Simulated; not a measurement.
# Si4Ir4, a composed functional +U: a self-consistent calculation at fixed positions

Program: an electronic-structure code (development build), plane waves with its own PAW datasets. The cell is a known structure type with other elements put in, at an estimated volume. It was generated, and needn't be a real material.

## Input

Lengths are in Å, energies in eV and positions fractional. Keys for the starting density, mixing and convergence are left out.

```yaml
crystal:
  lattice:
    - [4.772744, 0.0, 0.0]
    - [0.0, 4.772744, 0.0]
    - [0.0, 0.0, 4.772744]
  atoms:
    - { symbol: Si, position: [0.84, 0.84, 0.84] }
    - { symbol: Si, position: [0.66, 0.16, 0.34] }
    - { symbol: Si, position: [0.34, 0.66, 0.16] }
    - { symbol: Si, position: [0.16, 0.34, 0.66] }
    - { symbol: Ir, position: [0.14, 0.14, 0.14] }
    - { symbol: Ir, position: [0.36, 0.86, 0.64] }
    - { symbol: Ir, position: [0.64, 0.36, 0.86] }
    - { symbol: Ir, position: [0.86, 0.64, 0.36] }
kpoints:
  mp_grid: { grid: [4, 4, 4], shift: [0.5, 0.5, 0.5] }
magnetization:
  spin_polarized: false
scf:
  occupations: { method: gaussian, width: 0.0348 }
  lower_state_search: "off"
hamiltonian:
  pseudopotentials: { kind: paw }
  xc: { exchange: { rpbe: 0.77, b88: 0.23 }, correlation: pbesol }
  hubbard:
    projectors: all-electron-ortho-atomic
    sites: [{ species: Ir, l: d, u_eff: 0.81 }]
basis:
  ecutwfc: 420
```

## Result

- Free energy: -50445.0838 eV per cell, -6305.6355 eV per atom (its zero depends on the PAW datasets)
- Energy extrapolated to zero smearing: -50445.0838 eV per cell
- Valence electrons: 84
- k-points at the start of the run: 4
- Spin: not polarised

Electrons near each atom are the smooth valence density's integral over a sphere (radii in Å: Si 1.40, Ir 1.40). The spheres may overlap, only waves up to 11 Å⁻¹ are summed, and the values aren't ionic charges.

| Atom | Electrons |
|---|---|
| Si 1 | 3.82 |
| Si 2 | 3.82 |
| Si 3 | 3.82 |
| Si 4 | 3.82 |
| Ir 5 | 16.33 |
| Ir 6 | 16.33 |
| Ir 7 | 16.33 |
| Ir 8 | 16.33 |

Eigenvalues of the Hubbard occupation matrices (for one spin):

- Ir 5 5d: 0.81 0.81 0.81 0.84 0.84
- Ir 6 5d: 0.81 0.81 0.81 0.84 0.84
- Ir 7 5d: 0.81 0.81 0.81 0.84 0.84
- Ir 8 5d: 0.81 0.81 0.81 0.84 0.84

Long-wave Fourier components of the smooth valence density, as the integral over the cell of the density times exp(-iG·r), in electrons:

| h k l | d, Å | Re | Im |
|---|---|---|---|
| 0 1 1 | 3.375 | 0.00 | -19.3 |
| 0 1 -1 | 3.375 | 0.00 | -19.3 |
| 1 0 1 | 3.375 | 0.00 | -19.3 |
| 1 0 -1 | 3.375 | 0.00 | 19.3 |
| 1 1 0 | 3.375 | 0.00 | -19.3 |
| 1 -1 0 | 3.375 | 0.00 | -19.3 |
| 1 1 1 | 2.756 | 9.97 | 14.8 |
| 1 1 -1 | 2.756 | 9.97 | -14.8 |
| 1 -1 1 | 2.756 | 9.97 | -14.8 |
| 1 -1 -1 | 2.756 | 9.97 | 14.8 |
| 0 0 2 | 2.386 | -6.40 | 0.00 |
| 0 2 0 | 2.386 | -6.40 | 0.00 |
| 2 0 0 | 2.386 | -6.40 | 0.00 |
| 0 1 2 | 2.134 | 0.00 | -15.8 |

This state isn't known to be the ground state.
